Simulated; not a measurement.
# OCH4, PBE: a self-consistent calculation at fixed positions

Program: an electronic-structure code (development build), plane waves with its own PAW datasets. The system is an isolated atom, molecule or cluster in a periodic box.

## Input

Lengths are in Å, energies in eV and positions fractional. Keys for the starting density, mixing and convergence are left out.

```yaml
crystal:
  lattice:
    - [12.357464, 0.0, 0.0]
    - [0.0, 12.584035, 0.0]
    - [0.0, 0.0, 12.97734]
  atoms:
    - { symbol: O, position: [0.52143381, 0.574015907, 0.467225068] }
    - { symbol: C, position: [0.494650641, 0.487329119, 0.526825275] }
    - { symbol: H, position: [0.566205606, 0.549293809, 0.413073784] }
    - { symbol: H, position: [0.565573409, 0.459221885, 0.56803673] }
    - { symbol: H, position: [0.433794394, 0.508536921, 0.586926216] }
    - { symbol: H, position: [0.46451187, 0.425984093, 0.481119511] }
kpoints:
  mp_grid: { grid: [1, 1, 1], shift: [0.0, 0.0, 0.0] }
magnetization:
  spin_polarized: false
scf:
  occupations: { method: gaussian, width: 0.0896 }
  lower_state_search: "off"
hamiltonian:
  pseudopotentials: { kind: paw }
  xc: pbe
basis:
  ecutwfc: 420
```

## Result

- Free energy: -881.7389 eV per cell, -146.9565 eV per atom (its zero depends on the PAW datasets)
- Energy extrapolated to zero smearing: -881.7389 eV per cell
- Valence electrons: 14
- k-points at the start of the run: 1
- Spin: not polarised

Electrons near each atom are the smooth valence density's integral over a sphere (radii in Å: O 0.95, C 1.06, H 0.66). The spheres may overlap, only waves up to 11 Å⁻¹ are summed, and the values aren't ionic charges.

| Atom | Electrons |
|---|---|
| O 1 | 6.03 |
| C 2 | 4.92 |
| H 3 | 1.11 |
| H 4 | 0.90 |
| H 5 | 0.85 |
| H 6 | 0.95 |

Long-wave Fourier components of the smooth valence density, as its integral over the cell times exp(-iG·r), in electrons:

| h k l | d, Å | Re | Im |
|---|---|---|---|
| 0 0 1 | 12.977 | -13.2 | -0.23 |
| 0 1 0 | 12.584 | -12.8 | 2.12 |
| 1 0 0 | 12.357 | -13.3 | 0.78 |
| 0 1 1 | 9.034 | 12.8 | -1.93 |
| 0 1 -1 | 9.034 | 11.2 | -2.10 |
| 1 0 1 | 8.949 | 12.9 | -0.48 |
| 1 0 -1 | 8.949 | 12.2 | -1.00 |
| 1 1 0 | 8.817 | 11.7 | -2.73 |
| 1 -1 0 | 8.817 | 12.6 | 1.39 |
| 1 1 1 | 7.293 | -12.1 | 2.64 |
| 1 1 -1 | 7.293 | -9.99 | 2.55 |
| 1 -1 1 | 7.293 | -11.5 | -1.60 |
| 1 -1 -1 | 7.293 | -12.3 | -1.04 |
| 0 0 2 | 6.489 | 10.9 | 0.55 |

This state isn't known to be the ground state.
